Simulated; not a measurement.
# CrKP2S7, PBE: a self-consistent calculation at fixed positions

Program: an electronic-structure code (development build), plane waves with its own PAW datasets. The cell is a slab in vacuum. It was generated, and needn't be a real material.

## Input

Lengths are in Å, energies in eV and positions fractional. Keys for the starting density, mixing and convergence are left out.

```yaml
crystal:
  lattice:
    - [6.472964, 0.0, 0.0]
    - [1.099827, -6.424843, 0.0]
    - [0.0, 0.0, 19.406848]
  atoms:
    - { symbol: Cr, position: [0.08785, 0.419517, 0.201021] }
    - { symbol: K, position: [0.525804, 0.873751, 0.067716] }
    - { symbol: P, position: [0.928425, 0.343765, 0.046845] }
    - { symbol: P, position: [0.166205, 0.845295, 0.250309] }
    - { symbol: S, position: [0.884392, 0.344558, 0.307506] }
    - { symbol: S, position: [0.311569, 0.104146, 0.210192] }
    - { symbol: S, position: [0.904768, 0.750637, 0.209053] }
    - { symbol: S, position: [0.22102, 0.457364, 0.08207] }
    - { symbol: S, position: [0.764151, 0.310728, 0.141983] }
    - { symbol: S, position: [0.378079, 0.577443, 0.245726] }
    - { symbol: S, position: [0.008917, 0.009748, 0.02419] }
kpoints:
  mp_grid: { grid: [3, 3, 1], shift: [0.5, 0.0, 0.0] }
magnetization:
  spin_polarized: false
scf:
  occupations: { method: fermi_dirac }
  lower_state_search: "off"
hamiltonian:
  pseudopotentials: { kind: paw }
  xc: pbe
basis:
  ecutwfc: 420
```

## Result

- Free energy: -12742.1467 eV per cell, -1158.3770 eV per atom (its zero depends on the PAW datasets)
- Energy extrapolated to zero smearing: -12741.9707 eV per cell
- Valence electrons: 75
- k-points at the start of the run: 5
- Spin: not polarised

Electrons near each atom are the smooth valence density's integral over a sphere (radii in Å: Cr 1.40, K 1.40, P 1.39, S 1.32). The spheres may overlap, only waves up to 11 Å⁻¹ are summed, and the values aren't ionic charges.

| Atom | Electrons |
|---|---|
| Cr 1 | 13.34 |
| K 2 | 7.78 |
| P 3 | 4.60 |
| P 4 | 4.94 |
| S 5 | 4.91 |
| S 6 | 5.28 |
| S 7 | 5.40 |
| S 8 | 5.20 |
| S 9 | 5.22 |
| S 10 | 5.35 |
| S 11 | 5.17 |

Long-wave Fourier components of the smooth valence density, as its integral over the cell times exp(-iG·r), in electrons:

| h k l | d, Å | Re | Im |
|---|---|---|---|
| 0 0 1 | 19.407 | 32.4 | -54.2 |
| 0 0 2 | 9.703 | -18.5 | -30.2 |
| 0 0 3 | 6.469 | -8.00 | 6.21 |
| 0 1 0 | 6.425 | -10.5 | -7.00 |
| 1 0 0 | 6.380 | 17.6 | -9.19 |
| 0 1 1 | 6.099 | -4.33 | 10.4 |
| 0 1 -1 | 6.099 | 6.26 | -15.1 |
| 1 0 1 | 6.061 | -4.11 | -15.9 |
| 1 0 -1 | 6.061 | 14.2 | 11.1 |
| 0 1 2 | 5.357 | 10.7 | 6.18 |
| 0 1 -2 | 5.357 | 16.5 | -2.27 |
| 1 0 2 | 5.331 | -12.7 | 5.45 |
| 1 0 -2 | 5.331 | -3.86 | 12.4 |
| 1 1 0 | 4.965 | -9.42 | -7.25 |

This state isn't known to be the ground state.
